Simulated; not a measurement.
# TeRb2Cl6, BLYP: a self-consistent calculation at fixed positions

Program: an electronic-structure code (development build), plane waves with its own PAW datasets. The cell is disordered. It was generated, and needn't be a real material.

## Input

Lengths are in Å, energies in eV and positions fractional. Keys for the starting density, mixing and convergence are left out.

```yaml
crystal:
  lattice:
    - [6.156556, -0.632453, -0.504706]
    - [0.25605, 6.360559, -0.477314]
    - [-0.958786, -1.094858, 7.624255]
  atoms:
    - { symbol: Te, position: [0.612366, 0.531996, 0.42303] }
    - { symbol: Rb, position: [0.129532, 0.908715, 0.58095] }
    - { symbol: Rb, position: [0.334263, 0.51939, 0.953123] }
    - { symbol: Cl, position: [0.608648, 0.076319, 0.453126] }
    - { symbol: Cl, position: [0.249063, 0.030166, 0.189523] }
    - { symbol: Cl, position: [0.905468, 0.184626, 0.009304] }
    - { symbol: Cl, position: [0.799986, 0.87108, 0.161418] }
    - { symbol: Cl, position: [0.669741, 0.84132, 0.771999] }
    - { symbol: Cl, position: [0.77918, 0.388402, 0.74841] }
kpoints:
  mp_grid: { grid: [3, 3, 3], shift: [0.5, 0.0, 0.0] }
magnetization:
  spin_polarized: false
scf:
  occupations: { method: cold, width: 0.0829 }
  lower_state_search: "off"
hamiltonian:
  pseudopotentials: { kind: paw }
  xc: blyp
basis:
  ecutwfc: 420
```

## Result

- Free energy: -20067.7198 eV per cell, -2229.7466 eV per atom (its zero depends on the PAW datasets)
- Energy extrapolated to zero smearing: -20067.7217 eV per cell
- Valence electrons: 76
- k-points at the start of the run: 14
- Spin: not polarised

Electrons near each atom are the smooth valence density's integral over a sphere (radii in Å: Te 1.40, Rb 1.40, Cl 1.28). The spheres may overlap, only waves up to 11 Å⁻¹ are summed, and the values aren't ionic charges.

| Atom | Electrons |
|---|---|
| Te 1 | 13.81 |
| Rb 2 | 7.43 |
| Rb 3 | 7.43 |
| Cl 4 | 6.06 |
| Cl 5 | 6.05 |
| Cl 6 | 6.05 |
| Cl 7 | 6.10 |
| Cl 8 | 6.09 |
| Cl 9 | 6.09 |

Long-wave Fourier components of the smooth valence density, as the integral over the cell of the density times exp(-iG·r), in electrons:

| h k l | d, Å | Re | Im |
|---|---|---|---|
| 0 0 1 | 7.412 | -5.30 | -1.77 |
| 0 1 0 | 6.197 | 1.86 | 3.73 |
| 1 0 0 | 6.068 | -8.65 | 15.6 |
| 0 1 -1 | 5.419 | 2.55 | -0.28 |
| 1 0 -1 | 5.254 | 13.0 | -11.2 |
| 1 -1 0 | 4.572 | 12.4 | -1.76 |
| 0 1 1 | 4.286 | 1.92 | -8.21 |
| 1 0 1 | 4.284 | 8.16 | -3.70 |
| 1 1 -1 | 4.172 | -3.68 | 6.14 |
| 1 1 0 | 4.132 | 12.4 | -8.65 |
| 1 -1 1 | 3.923 | -5.67 | 9.95 |
| 1 -1 -1 | 3.861 | 3.30 | 25.6 |
| 0 0 2 | 3.706 | 7.40 | 3.48 |
| 0 1 -2 | 3.570 | -8.53 | 14.2 |

This state isn't known to be the ground state.
